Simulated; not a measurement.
# TbS2Tl, PBE +U: a self-consistent calculation at fixed positions

Program: an electronic-structure code (development build), plane waves with its own PAW datasets. The cell is a crystal's, with a point defect. It was generated, and needn't be a real material.

## Input

Lengths are in Å, energies in eV and positions fractional. Keys for the starting density, mixing and convergence are left out.

```yaml
crystal:
  lattice:
    - [1.981449, -3.40512, -0.00699]
    - [-1.969483, 1.157211, 7.468044]
    - [-1.972178, -3.399767, -0.011682]
  atoms:
    - { symbol: Tb, position: [0.97385, 0.987401, 0.996712], spin: 6.0 }
    - { symbol: S, position: [0.554569, 0.79563, 0.691563] }
    - { symbol: S, position: [0.428474, 0.204351, 0.303659] }
    - { symbol: Tl, position: [0.972279, 0.508143, 0.540915] }
kpoints:
  mp_grid: { grid: [6, 3, 5], shift: [0.5, 0.0, 0.5] }
magnetization:
  spin_polarized: true
scf:
  occupations: { method: gaussian, width: 0.016 }
hamiltonian:
  pseudopotentials: { kind: paw }
  xc: pbe
  hubbard:
    sites: [{ species: Tb, l: f, u_eff: 7.01 }]
    projectors: all-electron-ortho-atomic
basis:
  ecutwfc: 420
```

## Result

- Free energy: -23197.2795 eV per cell, -5799.3199 eV per atom (its zero depends on the PAW datasets)
- Energy extrapolated to zero smearing: -23197.2795 eV per cell
- Valence electrons: 44
- k-points at the start of the run: 45
- Spin: collinear
- Total spin moment of the cell: about 6.0 μB

Electrons near each atom are the smooth valence density's integral over a sphere (radii in Å: Tb 1.40, S 1.32, Tl 1.40). The spheres may overlap, only waves up to 11 Å⁻¹ are summed, and the values aren't ionic charges. The spin moments are the program's own, from other spheres that don't overlap.

| Atom | Electrons | Spin moment, μB |
|---|---|---|
| Tb 1 | 16.73 | 5.97 |
| S 2 | 5.45 | -0.03 |
| S 3 | 5.35 | -0.03 |
| Tl 4 | 11.18 | 0.00 |

Eigenvalues of the Hubbard occupation matrices (spin up; spin down):

- Tb 1 4f: 1.00 1.00 1.00 1.00 1.00 1.00 1.00; 0.00 0.00 0.00 0.01 0.01 0.01 1.00

Long-wave Fourier components of the smooth valence density, as the integral over the cell of the density times exp(-iG·r), in electrons:

| h k l | d, Å | Re | Im |
|---|---|---|---|
| 0 1 0 | 7.467 | 8.58 | 1.89 |
| 0 2 0 | 3.734 | 15.4 | 1.23 |
| 1 -1 0 | 3.384 | 5.55 | -0.62 |
| 0 0 1 | 3.378 | 2.66 | 2.20 |
| 1 0 1 | 3.361 | 4.20 | 2.89 |
| 1 0 0 | 3.272 | 13.8 | 3.01 |
| 0 1 1 | 3.262 | 13.2 | -1.16 |
| 1 -1 1 | 3.260 | 13.7 | 0.66 |
| 0 1 -1 | 2.922 | 21.9 | 1.95 |
| 1 -2 0 | 2.921 | 22.8 | 2.17 |
| 1 1 1 | 2.901 | 22.2 | 2.34 |
| 1 1 0 | 2.719 | 1.31 | 1.65 |
| 1 -2 1 | 2.717 | 2.13 | 0.02 |
| 0 2 1 | 2.709 | 3.61 | 4.03 |

This state isn't known to be the ground state. An open f shell has many self-consistent states, and a run often ends in a higher one.
